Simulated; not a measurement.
# Ga2LiRuF3La, r2SCAN: a self-consistent calculation at fixed positions

Program: an electronic-structure code (development build), plane waves with its own PAW datasets. The cell is a stack of two films. It was generated, and needn't be a real material.

## Input

Lengths are in Å, energies in eV and positions fractional. Keys for the starting density, mixing and convergence are left out.

```yaml
crystal:
  lattice:
    - [4.224131, -0.016718, -0.021519]
    - [-1.881206, -3.513884, 0.002629]
    - [-0.037145, 0.014576, 7.213943]
  atoms:
    - { symbol: Ga, position: [0.978156, 0.783685, 0.186953] }
    - { symbol: Ga, position: [0.63556, 0.099463, 0.439274] }
    - { symbol: Li, position: [0.299615, 0.439735, 0.315903] }
    - { symbol: Ru, position: [0.63722, 0.106978, 0.062902] }
    - { symbol: F, position: [0.554241, 0.242636, 0.833718] }
    - { symbol: F, position: [0.310363, 0.622811, 0.623877] }
    - { symbol: La, position: [0.936379, 0.934145, 0.727817] }
    - { symbol: F, position: [0.182461, 0.560331, 0.935152] }
kpoints:
  mp_grid: { grid: [5, 5, 3], shift: [0.0, 0.0, 0.0] }
magnetization:
  spin_polarized: false
scf:
  occupations: { method: fermi_dirac }
  lower_state_search: "off"
hamiltonian:
  pseudopotentials: { kind: paw }
  xc: r2scan
basis:
  ecutwfc: 500
```

## Result

- Free energy: -22373.1670 eV per cell, -2796.6459 eV per atom (its zero depends on the PAW datasets)
- Energy extrapolated to zero smearing: -22373.1244 eV per cell
- Valence electrons: 77
- k-points at the start of the run: 38
- Spin: not polarised

Electrons near each atom are the smooth valence density's integral over a sphere (radii in Å: Ga 1.40, Li 1.40, Ru 1.40, F 0.96, La 1.40). The spheres may overlap, only waves up to 11 Å⁻¹ are summed, and the values aren't ionic charges.

| Atom | Electrons |
|---|---|
| Ga 1 | 12.25 |
| Ga 2 | 12.20 |
| Li 3 | 3.07 |
| Ru 4 | 15.57 |
| F 5 | 6.90 |
| F 6 | 6.78 |
| La 7 | 8.25 |
| F 8 | 6.75 |

Long-wave Fourier components of the smooth valence density, as its integral over the cell times exp(-iG·r), in electrons:

| h k l | d, Å | Re | Im |
|---|---|---|---|
| 0 0 1 | 7.214 | 9.35 | -1.75 |
| 1 0 0 | 3.732 | -4.98 | 8.92 |
| 0 0 2 | 3.607 | 2.77 | -4.80 |
| 0 1 0 | 3.521 | 12.1 | -1.36 |
| 1 -1 0 | 3.510 | -19.2 | 0.68 |
| 1 0 -1 | 3.329 | -3.86 | 5.68 |
| 1 0 1 | 3.300 | 11.5 | -2.58 |
| 0 1 -1 | 3.169 | -3.44 | 6.14 |
| 1 -1 -1 | 3.164 | 2.22 | -9.38 |
| 0 1 1 | 3.159 | 2.16 | -7.53 |
| 1 -1 1 | 3.149 | -9.59 | -4.25 |
| 1 0 -2 | 2.608 | -12.0 | 11.9 |
| 1 0 2 | 2.579 | -12.1 | -3.34 |
| 0 1 -2 | 2.525 | -9.13 | -7.04 |

This state isn't known to be the ground state.
